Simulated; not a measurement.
# CdNGeBr2, RPBE: a self-consistent calculation at fixed positions

Program: an electronic-structure code (development build), plane waves with its own PAW datasets. The cell is a crystal's, with a point defect. It was generated, and needn't be a real material.

## Input

Lengths are in Å, energies in eV and positions fractional. Keys for the starting density, mixing and convergence are left out.

```yaml
crystal:
  lattice:
    - [4.220775, 4.292882, -0.046506]
    - [4.36872, -4.440827, 0.027085]
    - [0.009381, 0.035548, -4.144257]
  atoms:
    - { symbol: Cd, position: [0.99516, 0.998803, 0.019195] }
    - { symbol: "N", position: [0.258209, 0.73432, 0.97649] }
    - { symbol: Ge, position: [0.745349, 0.255143, 0.998625] }
    - { symbol: Br, position: [0.245113, 0.226363, 0.488585] }
    - { symbol: Br, position: [0.771325, 0.769994, 0.533719] }
kpoints:
  mp_grid: { grid: [3, 3, 4], shift: [0.5, 0.5, 0.5] }
magnetization:
  spin_polarized: false
scf:
  occupations: { method: fermi_dirac }
  lower_state_search: "off"
hamiltonian:
  pseudopotentials: { kind: paw }
  xc: rpbe
basis:
  ecutwfc: 420
```

## Result

- Free energy: -18520.7878 eV per cell, -3704.1576 eV per atom (its zero depends on the PAW datasets)
- Energy extrapolated to zero smearing: -18520.6210 eV per cell
- Valence electrons: 53
- k-points at the start of the run: 18
- Spin: not polarised

Electrons near each atom are the smooth valence density's integral over a sphere (radii in Å: Cd 1.40, N 1.02, Ge 1.40, Br 1.40). The spheres may overlap, only waves up to 11 Å⁻¹ are summed, and the values aren't ionic charges.

| Atom | Electrons |
|---|---|
| Cd 1 | 18.90 |
| N 2 | 4.19 |
| Ge 3 | 12.54 |
| Br 4 | 5.95 |
| Br 5 | 5.96 |

Long-wave Fourier components of the smooth valence density, as its integral over the cell times exp(-iG·r), in electrons:

| h k l | d, Å | Re | Im |
|---|---|---|---|
| 0 1 0 | 6.229 | 18.5 | -7.61 |
| 1 0 0 | 6.019 | 18.0 | 8.15 |
| 1 -1 0 | 4.364 | 10.2 | -0.12 |
| 1 1 0 | 4.293 | 22.6 | 1.14 |
| 0 0 1 | 4.144 | 22.1 | -0.59 |
| 0 1 -1 | 3.464 | 14.3 | -4.77 |
| 1 0 1 | 3.438 | 12.9 | 5.52 |
| 0 1 1 | 3.436 | 11.3 | -8.30 |
| 1 0 -1 | 3.389 | 13.8 | 8.89 |
| 0 2 0 | 3.114 | -4.96 | -0.06 |
| 1 -1 1 | 3.031 | -4.95 | -1.11 |
| 2 0 0 | 3.010 | -4.87 | 1.29 |
| 1 1 1 | 2.989 | 31.4 | -1.00 |
| 1 -1 -1 | 2.980 | -4.75 | 2.42 |

This state isn't known to be the ground state.
